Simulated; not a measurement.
# CsP3Bi4, a composed functional: a self-consistent calculation at fixed positions

Program: an electronic-structure code (development build), plane waves with its own PAW datasets. The cell is a known structure type with other elements put in, then strained and with its atoms displaced. It was generated, and needn't be a real material.

## Input

Lengths are in Å, energies in eV and positions fractional. Keys for the starting density, mixing and convergence are left out.

```yaml
crystal:
  lattice:
    - [4.526604, -0.035653, 0.00881]
    - [-0.035653, 4.562753, 0.006583]
    - [0.022281, 0.016651, 11.422785]
  atoms:
    - { symbol: Cs, position: [0.975049, 0.004429, 0.503968] }
    - { symbol: P, position: [0.521484, 0.481071, 0.273164] }
    - { symbol: P, position: [0.484783, 0.478551, 0.716753] }
    - { symbol: P, position: [0.004792, 0.025936, 0.999813] }
    - { symbol: Bi, position: [0.000511, 0.48019, 0.157481] }
    - { symbol: Bi, position: [0.500982, 0.981174, 0.152306] }
    - { symbol: Bi, position: [0.989989, 0.527033, 0.855754] }
    - { symbol: Bi, position: [0.510333, 0.023018, 0.856048] }
kpoints:
  mp_grid: { grid: [4, 4, 2], shift: [0.5, 0.0, 0.5] }
magnetization:
  spin_polarized: false
scf:
  occupations: { method: gaussian, width: 0.2988 }
  lower_state_search: "off"
hamiltonian:
  pseudopotentials: { kind: paw }
  xc: { exchange: r2scan, correlation: pbe }
basis:
  ecutwfc: 500
```

## Result

- Free energy: -57595.6835 eV per cell, -7199.4604 eV per atom (its zero depends on the PAW datasets)
- Energy extrapolated to zero smearing: -57595.5744 eV per cell
- Valence electrons: 84
- k-points at the start of the run: 16
- Spin: not polarised

Electrons near each atom are the smooth valence density's integral over a sphere (radii in Å: Cs 1.40, P 1.39, Bi 1.40). The spheres may overlap, only waves up to 11 Å⁻¹ are summed, and the values aren't ionic charges.

| Atom | Electrons |
|---|---|
| Cs 1 | 6.68 |
| P 2 | 4.61 |
| P 3 | 4.44 |
| P 4 | 4.59 |
| Bi 5 | 12.97 |
| Bi 6 | 12.92 |
| Bi 7 | 12.88 |
| Bi 8 | 12.91 |

Long-wave Fourier components of the smooth valence density, as its integral over the cell times exp(-iG·r), in electrons:

| h k l | d, Å | Re | Im |
|---|---|---|---|
| 0 0 1 | 11.423 | 28.4 | -0.98 |
| 0 0 2 | 5.711 | -11.9 | 0.22 |
| 0 1 0 | 4.562 | 2.01 | -1.33 |
| 1 0 0 | 4.526 | 1.94 | 2.29 |
| 0 1 1 | 4.241 | -0.67 | 0.36 |
| 0 1 -1 | 4.233 | -0.22 | -0.38 |
| 1 0 1 | 4.213 | -1.29 | -0.07 |
| 1 0 -1 | 4.202 | -0.57 | 0.04 |
| 0 0 3 | 3.808 | -35.6 | 4.37 |
| 0 1 2 | 3.570 | 11.3 | 0.01 |
| 0 1 -2 | 3.559 | 11.8 | 0.16 |
| 1 0 2 | 3.554 | 9.02 | 0.46 |
| 1 0 -2 | 3.541 | 11.6 | -0.14 |
| 1 -1 0 | 3.239 | -24.1 | -0.23 |

This state isn't known to be the ground state.
